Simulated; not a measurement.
# CrF6Mg, PBE: a self-consistent calculation at fixed positions

Program: an electronic-structure code (development build), plane waves with its own PAW datasets. The cell is strained, with displaced atoms. It was generated, and needn't be a real material.

## Input

Lengths are in Å, energies in eV and positions fractional. Keys for the starting density, mixing and convergence are left out.

```yaml
crystal:
  lattice:
    - [5.176641, 0.000547, 0.024407]
    - [-2.587847, 4.501228, 0.004902]
    - [0.020687, -2.984001, 4.505007]
  atoms:
    - { symbol: Cr, position: [0.032278, 0.041812, 0.051165] }
    - { symbol: F, position: [0.245073, 0.918018, 0.763763] }
    - { symbol: F, position: [0.857144, 0.100476, 0.719653] }
    - { symbol: F, position: [0.631465, 0.52958, 0.805719] }
    - { symbol: F, position: [0.772388, 0.101949, 0.213343] }
    - { symbol: F, position: [0.108584, 0.873401, 0.233074] }
    - { symbol: F, position: [0.367994, 0.509583, 0.270814] }
    - { symbol: Mg, position: [0.485365, 0.949495, 0.510476] }
kpoints:
  mp_grid: { grid: [4, 5, 4], shift: [0.0, 0.0, 0.0] }
magnetization:
  spin_polarized: false
scf:
  occupations: { method: methfessel_paxton, width: 0.0607 }
  lower_state_search: "off"
hamiltonian:
  pseudopotentials: { kind: paw }
  xc: pbe
basis:
  ecutwfc: 420
```

## Result

- Free energy: -10155.0742 eV per cell, -1269.3843 eV per atom (its zero depends on the PAW datasets)
- Energy extrapolated to zero smearing: -10155.0714 eV per cell
- Valence electrons: 66
- k-points at the start of the run: 42
- Spin: not polarised

Electrons near each atom are the smooth valence density's integral over a sphere (radii in Å: Cr 1.40, F 0.96, Mg 1.40). The spheres may overlap, only waves up to 11 Å⁻¹ are summed, and the values aren't ionic charges.

| Atom | Electrons |
|---|---|
| Cr 1 | 14.88 |
| F 2 | 6.73 |
| F 3 | 6.71 |
| F 4 | 6.64 |
| F 5 | 6.74 |
| F 6 | 6.71 |
| F 7 | 6.78 |
| Mg 8 | 10.35 |

Long-wave Fourier components of the smooth valence density, as its integral over the cell times exp(-iG·r), in electrons:

| h k l | d, Å | Re | Im |
|---|---|---|---|
| 0 0 1 | 4.516 | 5.23 | -2.91 |
| 1 0 0 | 4.275 | 4.03 | -1.95 |
| 0 1 -1 | 4.262 | 2.53 | -3.05 |
| 1 -1 0 | 4.254 | 7.01 | 3.55 |
| 0 1 0 | 3.762 | 24.3 | 1.33 |
| 1 -1 1 | 3.748 | 24.0 | -7.33 |
| 1 0 -1 | 3.721 | 22.0 | 5.43 |
| 1 0 1 | 2.719 | 8.87 | -3.90 |
| 1 -1 -1 | 2.698 | 9.12 | -0.72 |
| 0 1 -2 | 2.697 | 10.2 | 12.6 |
| 1 1 -1 | 2.596 | 0.78 | 2.31 |
| 1 -2 1 | 2.596 | 2.06 | -4.23 |
| 2 -1 0 | 2.588 | -0.74 | -2.45 |
| 0 1 1 | 2.329 | 0.54 | -3.86 |

This state isn't known to be the ground state.
